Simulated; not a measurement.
# F10Hf2VNa, a composed functional: a self-consistent calculation at fixed positions

Program: an electronic-structure code (development build), plane waves with its own PAW datasets. The cell is a crystal's, with a point defect. It was generated, and needn't be a real material.

## Input

Lengths are in Å, energies in eV and positions fractional. Keys for the starting density, mixing and convergence are left out.

```yaml
crystal:
  lattice:
    - [4.485432, 3.380341, 0.039171]
    - [4.454092, -3.338124, -0.071133]
    - [3.365904, -0.097593, -6.909629]
  atoms:
    - { symbol: F, position: [0.244907, 0.265755, 0.876966] }
    - { symbol: F, position: [0.736071, 0.71502, 0.124117] }
    - { symbol: Hf, position: [0.500043, 0.498697, 0.771707] }
    - { symbol: Hf, position: [0.514798, 0.468068, 0.246945] }
    - { symbol: V, position: [0.018323, 0.973259, 0.501004] }
    - { symbol: F, position: [0.490783, 0.50252, 0.504835] }
    - { symbol: F, position: [0.240883, 0.800206, 0.693121] }
    - { symbol: F, position: [0.216848, 0.745576, 0.303924] }
    - { symbol: F, position: [0.805653, 0.208326, 0.709023] }
    - { symbol: F, position: [0.347072, 0.674132, 0.008847] }
    - { symbol: F, position: [0.658548, 0.351626, 0.998098] }
    - { symbol: Na, position: [0.033955, 0.981482, 0.993321] }
    - { symbol: F, position: [0.26883, 0.271458, 0.329618] }
    - { symbol: F, position: [0.743706, 0.77131, 0.642842] }
kpoints:
  mp_grid: { grid: [4, 4, 3], shift: [0.5, 0.0, 0.0] }
magnetization:
  spin_polarized: false
scf:
  occupations: { method: fermi_dirac }
  lower_state_search: "off"
hamiltonian:
  pseudopotentials: { kind: paw }
  xc: { exchange: r2scan, correlation: pbe }
basis:
  ecutwfc: 500
```

## Result

- Free energy: -43981.3498 eV per cell, -3141.5250 eV per atom (its zero depends on the PAW datasets)
- Energy extrapolated to zero smearing: -43981.2493 eV per cell
- Valence electrons: 144
- k-points at the start of the run: 24
- Spin: not polarised

Electrons near each atom are the smooth valence density's integral over a sphere (radii in Å: F 0.96, Hf 1.40, V 1.40, Na 1.40). The spheres may overlap, only waves up to 11 Å⁻¹ are summed, and the values aren't ionic charges.

| Atom | Electrons |
|---|---|
| F 1 | 6.81 |
| F 2 | 6.84 |
| Hf 3 | 24.43 |
| Hf 4 | 24.90 |
| V 5 | 11.98 |
| F 6 | 6.86 |
| F 7 | 6.85 |
| F 8 | 6.82 |
| F 9 | 6.78 |
| F 10 | 6.84 |
| F 11 | 6.86 |
| Na 12 | 8.55 |
| F 13 | 6.90 |
| F 14 | 6.81 |

Long-wave Fourier components of the smooth valence density, as its integral over the cell times exp(-iG·r), in electrons:

| h k l | d, Å | Re | Im |
|---|---|---|---|
| 0 0 1 | 6.895 | 2.92 | 5.80 |
| 1 0 0 | 5.208 | -36.5 | -7.67 |
| 0 1 0 | 5.092 | -36.7 | 5.00 |
| 0 1 1 | 4.867 | -8.10 | 1.66 |
| 1 0 1 | 4.802 | -13.4 | 4.42 |
| 1 1 1 | 4.416 | 3.76 | 1.65 |
| 1 1 0 | 4.011 | 69.4 | 1.14 |
| 1 0 -1 | 3.715 | -1.61 | -0.91 |
| 0 1 -1 | 3.604 | -8.78 | -9.03 |
| 1 1 2 | 3.482 | -17.8 | -1.96 |
| 0 0 2 | 3.447 | -21.5 | 0.23 |
| 0 1 2 | 3.372 | 57.2 | -1.26 |
| 1 -1 0 | 3.358 | 59.2 | -8.61 |
| 1 0 2 | 3.298 | 60.4 | -1.76 |

This state isn't known to be the ground state.
